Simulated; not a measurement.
# Cu4Ga4O7, r2SCAN: a self-consistent calculation at fixed positions

Program: an electronic-structure code (development build), plane waves with its own PAW datasets. The cell is a crystal's, with a point defect. It was generated, and needn't be a real material.

## Input

Lengths are in Å, energies in eV and positions fractional. Keys for the starting density, mixing and convergence are left out.

```yaml
crystal:
  lattice:
    - [5.608588, -0.101424, -0.029592]
    - [-0.122788, 6.799855, -0.077508]
    - [-0.028584, -0.061843, 5.237134]
  atoms:
    - { symbol: Cu, position: [0.440212, 0.134489, 0.512714] }
    - { symbol: Cu, position: [0.568228, 0.865323, 0.005447] }
    - { symbol: Cu, position: [0.063111, 0.625767, 0.00868] }
    - { symbol: Cu, position: [0.938402, 0.369537, 0.504426] }
    - { symbol: Ga, position: [0.071262, 0.121818, 0.996173] }
    - { symbol: Ga, position: [0.92195, 0.871215, 0.501803] }
    - { symbol: Ga, position: [0.417368, 0.622292, 0.498949] }
    - { symbol: Ga, position: [0.581222, 0.37912, 0.004367] }
    - { symbol: O, position: [0.408973, 0.137772, 0.909952] }
    - { symbol: O, position: [0.58884, 0.863135, 0.407221] }
    - { symbol: O, position: [0.085318, 0.647184, 0.407473] }
    - { symbol: O, position: [0.444105, 0.602639, 0.843115] }
    - { symbol: O, position: [0.556507, 0.398139, 0.343095] }
    - { symbol: O, position: [0.06676, 0.104418, 0.351319] }
    - { symbol: O, position: [0.938314, 0.901815, 0.855514] }
kpoints:
  mp_grid: { grid: [3, 3, 4], shift: [0.5, 0.0, 0.5] }
magnetization:
  spin_polarized: false
scf:
  occupations: { method: fermi_dirac, width: 0.1064 }
  lower_state_search: "off"
hamiltonian:
  pseudopotentials: { kind: paw }
  xc: r2scan
total_charge: -2
basis:
  ecutwfc: 500
```

## Result

- Free energy: -45644.5846 eV per cell, -3042.9723 eV per atom (its zero depends on the PAW datasets)
- Energy extrapolated to zero smearing: -45644.5513 eV per cell
- Valence electrons: 172
- k-points at the start of the run: 18
- Spin: not polarised

Electrons near each atom are the smooth valence density's integral over a sphere (radii in Å: Cu 1.40, Ga 1.40, O 0.95). The spheres may overlap, only waves up to 11 Å⁻¹ are summed, and the values aren't ionic charges.

| Atom | Electrons |
|---|---|
| Cu 1 | 18.57 |
| Cu 2 | 18.59 |
| Cu 3 | 18.38 |
| Cu 4 | 18.40 |
| Ga 5 | 12.94 |
| Ga 6 | 13.01 |
| Ga 7 | 13.03 |
| Ga 8 | 12.85 |
| O 9 | 5.75 |
| O 10 | 5.75 |
| O 11 | 5.77 |
| O 12 | 5.78 |
| O 13 | 5.80 |
| O 14 | 5.76 |
| O 15 | 5.82 |

Long-wave Fourier components of the smooth valence density, as its integral over the cell times exp(-iG·r), in electrons:

| h k l | d, Å | Re | Im |
|---|---|---|---|
| 0 1 0 | 6.795 | 2.52 | 4.31 |
| 1 0 0 | 5.606 | -4.13 | -1.92 |
| 0 0 1 | 5.236 | -4.20 | -2.71 |
| 1 -1 0 | 4.403 | -5.24 | -1.04 |
| 1 1 0 | 4.249 | -10.4 | 5.63 |
| 0 1 -1 | 4.195 | 3.81 | 13.0 |
| 0 1 1 | 4.101 | 1.50 | 18.9 |
| 1 0 -1 | 3.848 | -4.62 | 2.04 |
| 1 0 1 | 3.805 | -1.45 | -3.42 |
| 0 2 0 | 3.398 | -1.50 | -4.69 |
| 1 -1 1 | 3.381 | 4.59 | 3.85 |
| 1 -1 -1 | 3.360 | 4.39 | -1.56 |
| 1 1 -1 | 3.338 | 3.33 | 3.77 |
| 1 1 1 | 3.262 | -1.85 | 3.53 |

This state isn't known to be the ground state.
